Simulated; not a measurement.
# Sc2CdSnB, PBE: a self-consistent calculation at fixed positions

Program: an electronic-structure code (development build), plane waves with its own PAW datasets. The cell is a crystal's, with a point defect. It was generated, and needn't be a real material.

## Input

Lengths are in Å, energies in eV and positions fractional. Keys for the starting density, mixing and convergence are left out.

```yaml
crystal:
  lattice:
    - [4.673129, -0.00744, -0.04432]
    - [-0.00744, 4.73473, 0.002016]
    - [-0.04432, 0.002016, 4.686614]
  atoms:
    - { symbol: Sc, position: [0.995046, 0.508494, 0.504934] }
    - { symbol: Cd, position: [0.50005, 0.99324, 0.501467] }
    - { symbol: Sc, position: [0.499946, 0.490547, 0.003785] }
    - { symbol: Sn, position: [0.987661, 0.994389, 0.001974] }
    - { symbol: B, position: [0.495071, 0.495164, 0.485402] }
kpoints:
  mp_grid: { grid: [4, 4, 4], shift: [0.0, 0.5, 0.5] }
magnetization:
  spin_polarized: false
scf:
  occupations: { method: fermi_dirac, width: 0.1 }
  lower_state_search: "off"
hamiltonian:
  pseudopotentials: { kind: paw }
  xc: pbe
basis:
  ecutwfc: 420
```

## Result

- Free energy: -18707.5162 eV per cell, -3741.5032 eV per atom (its zero depends on the PAW datasets)
- Energy extrapolated to zero smearing: -18707.4800 eV per cell
- Valence electrons: 59
- k-points at the start of the run: 32
- Spin: not polarised

Electrons near each atom are the smooth valence density's integral over a sphere (radii in Å: Sc 1.40, Cd 1.40, Sn 1.40, B 1.15). The spheres may overlap, only waves up to 11 Å⁻¹ are summed, and the values aren't ionic charges.

| Atom | Electrons |
|---|---|
| Sc 1 | 9.56 |
| Cd 2 | 18.80 |
| Sc 3 | 9.56 |
| Sn 4 | 12.22 |
| B 5 | 2.83 |

Long-wave Fourier components of the smooth valence density, as its integral over the cell times exp(-iG·r), in electrons:

| h k l | d, Å | Re | Im |
|---|---|---|---|
| 0 1 0 | 4.735 | 8.44 | 0.98 |
| 0 0 1 | 4.686 | -8.12 | -0.15 |
| 1 0 0 | 4.673 | -8.16 | 1.04 |
| 1 0 -1 | 3.341 | 11.3 | 0.23 |
| 0 1 1 | 3.332 | -3.73 | -0.86 |
| 1 -1 0 | 3.331 | -3.69 | 0.01 |
| 0 1 -1 | 3.329 | -3.68 | -1.17 |
| 1 1 0 | 3.321 | -3.77 | 1.05 |
| 1 0 1 | 3.278 | 11.2 | 0.81 |
| 1 -1 -1 | 2.733 | 30.3 | 0.57 |
| 1 1 -1 | 2.726 | 30.2 | 2.15 |
| 1 -1 1 | 2.697 | 30.0 | -0.71 |
| 1 1 1 | 2.693 | 30.0 | 0.85 |
| 0 2 0 | 2.367 | 28.5 | 1.50 |

This state isn't known to be the ground state.
